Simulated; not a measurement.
# O8Li2Fe2P2, LDA: a self-consistent calculation at fixed positions

Program: an electronic-structure code (development build), plane waves with its own PAW datasets. The cell is a slab in vacuum. It was generated, and needn't be a real material.

## Input

Lengths are in Å, energies in eV and positions fractional. Keys for the starting density, mixing and convergence are left out.

```yaml
crystal:
  lattice:
    - [6.142996, 0.0, 0.0]
    - [-0.008279, -5.50547, 0.0]
    - [0.0, 0.0, 20.1780013]
  atoms:
    - { symbol: O, position: [0.758963, 0.32937, 0.55160732], spin: 0.0 }
    - { symbol: O, position: [0.248113, 0.867324, 0.57524705], spin: 0.0 }
    - { symbol: O, position: [0.246067, 0.325948, 0.57874916], spin: 0.0 }
    - { symbol: O, position: [0.75998, 0.853277, 0.54864295], spin: 0.0 }
    - { symbol: Li, position: [0.763918, 0.6002, 0.43557777], spin: 0.0 }
    - { symbol: Li, position: [0.244671, 0.07695, 0.49698309], spin: 0.0 }
    - { symbol: Fe, position: [0.004608, 0.590267, 0.56352902], spin: 4.0 }
    - { symbol: Fe, position: [0.501748, 0.597275, 0.5626676], spin: 4.0 }
    - { symbol: P, position: [0.737317, 0.099729, 0.50195506], spin: 0.0 }
    - { symbol: P, position: [0.252891, 0.576598, 0.42125084], spin: 0.0 }
    - { symbol: O, position: [0.948827, 0.086113, 0.45898269], spin: 0.0 }
    - { symbol: O, position: [0.454427, 0.578882, 0.46074834], spin: 0.0 }
    - { symbol: O, position: [0.050457, 0.584422, 0.46295962], spin: 0.0 }
    - { symbol: O, position: [0.560112, 0.100171, 0.46194966], spin: 0.0 }
kpoints:
  mp_grid: { grid: [3, 3, 1], shift: [0.0, 0.0, 0.0] }
magnetization:
  spin_polarized: true
scf:
  occupations: { method: fermi_dirac }
hamiltonian:
  pseudopotentials: { kind: paw }
  xc: lda
efield:
  axis: 3
  dipole_correction: true
basis:
  ecutwfc: 420
```

## Result

- Free energy: -15134.0625 eV per cell, -1081.0045 eV per atom (its zero depends on the PAW datasets)
- Energy extrapolated to zero smearing: -15133.9739 eV per cell
- Valence electrons: 96
- k-points at the start of the run: 5
- Spin: collinear
- Total spin moment of the cell: about 8.8 μB

Electrons near each atom are the smooth valence density's integral over a sphere (radii in Å: O 0.95, Li 1.40, Fe 1.40, P 1.39). The spheres may overlap, only waves up to 11 Å⁻¹ are summed, and the values aren't ionic charges. The spin moments are the program's own, from other spheres that don't overlap.

| Atom | Electrons | Spin moment, μB |
|---|---|---|
| O 1 | 5.78 | 0.10 |
| O 2 | 5.41 | 0.34 |
| O 3 | 5.39 | 0.38 |
| O 4 | 5.75 | 0.11 |
| Li 5 | 3.09 | 0.00 |
| Li 6 | 3.30 | 0.01 |
| Fe 7 | 15.28 | 3.38 |
| Fe 8 | 15.14 | 3.44 |
| P 9 | 9.83 | 0.00 |
| P 10 | 7.32 | 0.00 |
| O 11 | 5.81 | 0.02 |
| O 12 | 5.91 | 0.06 |
| O 13 | 5.89 | 0.06 |
| O 14 | 6.06 | 0.01 |

Long-wave Fourier components of the smooth valence density, as its integral over the cell times exp(-iG·r), in electrons:

| h k l | d, Å | Re | Im |
|---|---|---|---|
| 0 0 1 | 20.178 | -89.1 | 12.3 |
| 0 0 2 | 10.089 | 70.1 | -21.8 |
| 0 0 3 | 6.726 | -43.6 | 26.2 |
| 1 0 0 | 6.143 | 0.97 | -0.12 |
| 1 0 1 | 5.877 | 0.38 | -0.70 |
| 1 0 -1 | 5.877 | -2.10 | -1.20 |
| 0 1 0 | 5.505 | -21.5 | 13.2 |
| 0 1 1 | 5.311 | 15.0 | -17.9 |
| 0 1 -1 | 5.311 | 23.4 | -5.83 |
| 1 0 2 | 5.247 | -1.38 | 3.19 |
| 1 0 -2 | 5.247 | 2.48 | 4.06 |
| 0 0 4 | 5.045 | 15.5 | -24.6 |
| 0 1 2 | 4.833 | -5.19 | 19.4 |
| 0 1 -2 | 4.833 | -20.8 | -2.93 |

This state isn't known to be the ground state.
